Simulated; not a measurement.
# YLa2Al2, a composed functional: a self-consistent calculation at fixed positions

Program: an electronic-structure code (development build), plane waves with its own PAW datasets. The cell is a known structure type with other elements put in, at an estimated volume. It was generated, and needn't be a real material.

## Input

Lengths are in Å, energies in eV and positions fractional. Keys for the starting density, mixing and convergence are left out.

```yaml
crystal:
  lattice:
    - [4.56218, 0.0, 0.0]
    - [-2.28109, 3.950967, 0.0]
    - [0.0, 0.0, 7.268024]
  atoms:
    - { symbol: "Y", position: [0.0, 0.0, 0.0] }
    - { symbol: La, position: [0.3333, 0.6667, 0.2573] }
    - { symbol: La, position: [0.6667, 0.3333, 0.7427] }
    - { symbol: Al, position: [0.3333, 0.6667, 0.642] }
    - { symbol: Al, position: [0.6667, 0.3333, 0.358] }
kpoints:
  mp_grid: { grid: [3, 3, 2], shift: [0, 0, 0] }
magnetization:
  spin_polarized: false
scf:
  occupations: { method: fermi_dirac }
hamiltonian:
  pseudopotentials: { kind: paw }
  xc:
    exchange: hjs_pbesol
    correlation: pbesol
    exx: { coeff: 0.334, omega: 0.236 }
basis:
  ecutwfc: 420
```

## Result

The hybrid ran on the mesh above. Its free energy and density were then corrected to a 5×5×3 mesh, by adding the change that a PBEsol run showed between the two meshes.

- Free energy: -17273.0665 eV per cell, -3454.6133 eV per atom (its zero depends on the PAW datasets)
- Valence electrons: 39
- k-points at the start of the run: 8
- Spin: not polarised

Electrons near each atom are the smooth valence density's integral over a sphere (radii in Å: Y 1.40, La 1.40, Al 1.40). The spheres may overlap, only waves up to 11 Å⁻¹ are summed, and the values aren't ionic charges.

| Atom | Electrons |
|---|---|
| Y 1 | 8.88 |
| La 2 | 8.51 |
| La 3 | 8.51 |
| Al 4 | 2.25 |
| Al 5 | 2.25 |

Long-wave Fourier components of the smooth valence density, as its integral over the cell times exp(-iG·r), in electrons:

| h k l | d, Å | Re | Im |
|---|---|---|---|
| 0 0 1 | 7.268 | 5.53 | 0.00 |
| 0 1 0 | 3.951 | -0.23 | 0.00 |
| 1 0 0 | 3.951 | -0.23 | 0.00 |
| 1 -1 0 | 3.951 | -0.24 | 0.00 |
| 0 0 2 | 3.634 | -4.70 | 0.00 |
| 0 1 1 | 3.471 | 14.1 | 0.00 |
| 0 1 -1 | 3.471 | -0.70 | 0.00 |
| 1 0 1 | 3.471 | -0.70 | 0.00 |
| 1 0 -1 | 3.471 | 14.1 | 0.00 |
| 1 -1 1 | 3.471 | 14.1 | 0.00 |
| 1 -1 -1 | 3.471 | -0.70 | 0.00 |
| 0 1 2 | 2.675 | 7.46 | 0.00 |
| 0 1 -2 | 2.675 | 7.82 | 0.00 |
| 1 0 2 | 2.675 | 7.82 | 0.00 |

This state isn't known to be the ground state.
